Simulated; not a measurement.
# NaTb5Sn4, PBE: a self-consistent calculation at fixed positions

Program: an electronic-structure code (development build), plane waves with its own PAW datasets. The cell is a known structure type with other elements put in, then strained and with its atoms displaced. It was generated, and needn't be a real material.

## Input

Lengths are in Å, energies in eV and positions fractional. Keys for the starting density, mixing and convergence are left out.

```yaml
crystal:
  lattice:
    - [5.407542, -0.003008, 0.012225]
    - [-2.706376, 4.687829, 0.008202]
    - [-2.677197, 1.600718, 12.162721]
  atoms:
    - { symbol: Na, position: [0.496798, 0.516153, 0.482206] }
    - { symbol: Tb, position: [0.543735, 0.367191, 0.764373] }
    - { symbol: Tb, position: [0.924352, 0.053501, 0.810285] }
    - { symbol: Sn, position: [0.75178, 0.214259, 0.291365] }
    - { symbol: Sn, position: [0.691632, 0.336363, 0.049063] }
    - { symbol: Tb, position: [0.913485, 0.189636, 0.53392] }
    - { symbol: Sn, position: [0.251235, 0.800659, 0.658077] }
    - { symbol: Tb, position: [0.088726, 0.954482, 0.194802] }
    - { symbol: Sn, position: [0.323648, 0.724033, 0.939381] }
    - { symbol: Tb, position: [0.120407, 0.825824, 0.441268] }
kpoints:
  mp_grid: { grid: [4, 4, 2], shift: [0.5, 0.5, 0.5] }
magnetization:
  spin_polarized: false
scf:
  occupations: { method: fermi_dirac }
  lower_state_search: "off"
hamiltonian:
  pseudopotentials: { kind: paw }
  xc: pbe
basis:
  ecutwfc: 420
```

## Result

- Free energy: -75277.5431 eV per cell, -7527.7543 eV per atom (its zero depends on the PAW datasets)
- Energy extrapolated to zero smearing: -75275.5977 eV per cell
- Valence electrons: 160
- k-points at the start of the run: 16
- Spin: not polarised

Electrons near each atom are the smooth valence density's integral over a sphere (radii in Å: Na 1.40, Tb 1.40, Sn 1.40). The spheres may overlap, only waves up to 11 Å⁻¹ are summed, and the values aren't ionic charges.

| Atom | Electrons |
|---|---|
| Na 1 | 8.45 |
| Tb 2 | 16.95 |
| Tb 3 | 16.94 |
| Sn 4 | 12.30 |
| Sn 5 | 12.14 |
| Tb 6 | 17.00 |
| Sn 7 | 12.39 |
| Tb 8 | 16.83 |
| Sn 9 | 12.11 |
| Tb 10 | 17.12 |

Long-wave Fourier components of the smooth valence density, as its integral over the cell times exp(-iG·r), in electrons:

| h k l | d, Å | Re | Im |
|---|---|---|---|
| 0 0 1 | 12.164 | -14.5 | 13.5 |
| 0 0 2 | 6.082 | -2.49 | 6.16 |
| 1 0 0 | 4.648 | 18.9 | 0.62 |
| 1 -1 -1 | 4.647 | 15.5 | -11.3 |
| 0 1 0 | 4.644 | 21.6 | -10.5 |
| 0 1 1 | 4.546 | -2.78 | -11.9 |
| 1 -1 0 | 4.540 | -8.48 | -15.2 |
| 1 0 -1 | 4.527 | -18.4 | 21.0 |
| 1 0 1 | 4.177 | -11.6 | -8.43 |
| 1 -1 -2 | 4.167 | -7.32 | 9.96 |
| 0 1 -1 | 4.158 | -5.89 | 6.05 |
| 0 0 3 | 4.055 | -25.6 | -8.90 |
| 0 1 2 | 3.954 | -21.4 | 12.9 |
| 1 -1 1 | 3.945 | -13.8 | 3.00 |

This state isn't known to be the ground state.
